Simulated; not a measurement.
# Ir2LiO6Ag3, a composed functional: a self-consistent calculation at fixed positions

Program: an electronic-structure code (development build), plane waves with its own PAW datasets. The cell is a slab in vacuum. It was generated, and needn't be a real material.

## Input

Lengths are in Å, energies in eV and positions fractional. Keys for the starting density, mixing and convergence are left out.

```yaml
crystal:
  lattice:
    - [6.365449, 0.0, 0.0]
    - [0.868203, -5.074145, 0.0]
    - [0.0, 0.0, 20.94924284]
  atoms:
    - { symbol: Ir, position: [0.187382, 0.675632, 0.57783469] }
    - { symbol: Ir, position: [0.052374, 0.74685, 0.43065477] }
    - { symbol: Li, position: [0.114549, 0.22605, 0.51502613] }
    - { symbol: O, position: [0.996858, 0.398099, 0.59425741] }
    - { symbol: O, position: [0.225906, 0.033465, 0.41820112] }
    - { symbol: O, position: [0.904918, 0.428096, 0.45322556] }
    - { symbol: O, position: [0.290724, 0.541125, 0.48760466] }
    - { symbol: O, position: [0.342458, 0.024983, 0.56605446] }
    - { symbol: O, position: [0.975476, 0.924035, 0.51954224] }
    - { symbol: Ag, position: [0.572509, 0.468342, 0.46818605] }
    - { symbol: Ag, position: [0.659739, 0.973497, 0.53814456] }
    - { symbol: Ag, position: [0.525078, 0.024868, 0.40574259] }
kpoints:
  mp_grid: { grid: [3, 4, 1], shift: [0.5, 0.5, 0.0] }
magnetization:
  spin_polarized: false
scf:
  occupations: { method: fermi_dirac, width: 0.0733 }
  lower_state_search: "off"
hamiltonian:
  pseudopotentials: { kind: paw }
  xc:
    exchange: { pbe: { weight: 1.0, kappa: 1.162, mu: 0.2046 } }
    correlation: pbe
efield:
  axis: 3
  dipole_correction: true
basis:
  ecutwfc: 420
```

## Result

- Free energy: -50180.4142 eV per cell, -4181.7012 eV per atom (its zero depends on the PAW datasets)
- Energy extrapolated to zero smearing: -50180.2697 eV per cell
- Valence electrons: 130
- k-points at the start of the run: 6
- Spin: not polarised

Electrons near each atom are the smooth valence density's integral over a sphere (radii in Å: Ir 1.40, Li 1.40, O 0.95, Ag 1.40). The spheres may overlap, only waves up to 11 Å⁻¹ are summed, and the values aren't ionic charges.

| Atom | Electrons |
|---|---|
| Ir 1 | 15.65 |
| Ir 2 | 15.80 |
| Li 3 | 3.80 |
| O 4 | 5.41 |
| O 5 | 5.59 |
| O 6 | 5.51 |
| O 7 | 5.70 |
| O 8 | 5.48 |
| O 9 | 5.59 |
| Ag 10 | 18.44 |
| Ag 11 | 18.10 |
| Ag 12 | 18.14 |

Long-wave Fourier components of the smooth valence density, as its integral over the cell times exp(-iG·r), in electrons:

| h k l | d, Å | Re | Im |
|---|---|---|---|
| 0 0 1 | 20.949 | -118 | -7.31 |
| 0 0 2 | 10.475 | 87.6 | 12.0 |
| 0 0 3 | 6.983 | -47.3 | -12.7 |
| 1 0 0 | 6.274 | -7.55 | -6.99 |
| 1 0 1 | 6.011 | 10.7 | 13.0 |
| 1 0 -1 | 6.011 | 3.59 | -3.12 |
| 1 0 2 | 5.383 | -11.8 | -12.0 |
| 1 0 -2 | 5.383 | -0.37 | 13.0 |
| 0 0 4 | 5.237 | 8.89 | 9.51 |
| 0 1 0 | 5.074 | 11.1 | 16.5 |
| 0 1 1 | 4.931 | -10.4 | -20.1 |
| 0 1 -1 | 4.931 | -7.10 | -9.76 |
| 1 0 3 | 4.667 | 10.9 | 4.11 |
| 1 0 -3 | 4.667 | -0.75 | -18.9 |

This state isn't known to be the ground state.
